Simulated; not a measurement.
# Se2O6Sr4, a composed functional: a self-consistent calculation at fixed positions

Program: an electronic-structure code (development build), plane waves with its own PAW datasets. The cell is a known structure type with other elements put in, then strained and with its atoms displaced. It was generated, and needn't be a real material.

## Input

Lengths are in Å, energies in eV and positions fractional. Keys for the starting density, mixing and convergence are left out.

```yaml
crystal:
  lattice:
    - [-0.06013, 6.68364, 0.030011]
    - [5.812139, -3.393909, 0.003921]
    - [-0.017456, -0.023979, -5.364191]
  atoms:
    - { symbol: Se, position: [0.154459, 0.000929, 0.44496] }
    - { symbol: Se, position: [0.849317, 0.001888, 0.95571] }
    - { symbol: O, position: [0.403921, 0.276163, 0.508825] }
    - { symbol: O, position: [0.588422, 0.744394, 0.008139] }
    - { symbol: O, position: [0.167951, 0.736355, 0.493113] }
    - { symbol: O, position: [0.834188, 0.237423, 0.990595] }
    - { symbol: Sr, position: [0.513066, 0.334934, 0.006381] }
    - { symbol: Sr, position: [0.491738, 0.663031, 0.506169] }
    - { symbol: Sr, position: [0.176223, 0.689358, 0.991782] }
    - { symbol: Sr, position: [0.824619, 0.320613, 0.486354] }
    - { symbol: O, position: [0.07307, 0.999157, 0.105846] }
    - { symbol: O, position: [0.91845, 0.003134, 0.604632] }
kpoints:
  mp_grid: { grid: [3, 3, 4], shift: [0.0, 0.0, 0.5] }
magnetization:
  spin_polarized: false
scf:
  occupations: { method: fermi_dirac }
  lower_state_search: "off"
hamiltonian:
  pseudopotentials: { kind: paw }
  xc: { exchange: { b88: 0.26, pbe: 0.74 }, correlation: pbe }
basis:
  ecutwfc: 420
```

## Result

- Free energy: -28535.0299 eV per cell, -2377.9192 eV per atom (its zero depends on the PAW datasets)
- Energy extrapolated to zero smearing: -28534.8946 eV per cell
- Valence electrons: 108
- k-points at the start of the run: 18
- Spin: not polarised

Electrons near each atom are the smooth valence density's integral over a sphere (radii in Å: Se 1.40, O 0.95, Sr 1.40). The spheres may overlap, only waves up to 11 Å⁻¹ are summed, and the values aren't ionic charges.

| Atom | Electrons |
|---|---|
| Se 1 | 16.39 |
| Se 2 | 17.27 |
| O 3 | 5.74 |
| O 4 | 5.75 |
| O 5 | 5.69 |
| O 6 | 5.83 |
| Sr 7 | 8.15 |
| Sr 8 | 8.19 |
| Sr 9 | 8.13 |
| Sr 10 | 8.13 |
| O 11 | 5.87 |
| O 12 | 5.77 |

Long-wave Fourier components of the smooth valence density, as its integral over the cell times exp(-iG·r), in electrons:

| h k l | d, Å | Re | Im |
|---|---|---|---|
| 1 -1 0 | 5.832 | 14.7 | 1.08 |
| 0 1 0 | 5.781 | 23.8 | -0.01 |
| 1 0 0 | 5.741 | 13.7 | -0.04 |
| 0 0 1 | 5.364 | 0.17 | -1.07 |
| 1 -1 -1 | 3.957 | 9.31 | 17.2 |
| 0 1 -1 | 3.945 | 2.10 | 1.37 |
| 1 0 -1 | 3.941 | 8.86 | 20.4 |
| 1 -1 1 | 3.939 | -9.64 | 16.6 |
| 0 1 1 | 3.919 | 2.07 | -0.07 |
| 1 0 1 | 3.898 | -8.17 | 19.4 |
| 1 -2 0 | 3.365 | 32.7 | 2.33 |
| 2 -1 0 | 3.341 | -29.3 | 0.28 |
| 1 1 0 | 3.313 | 37.8 | 0.37 |
| 2 -2 0 | 2.916 | 3.70 | 0.04 |

This state isn't known to be the ground state.
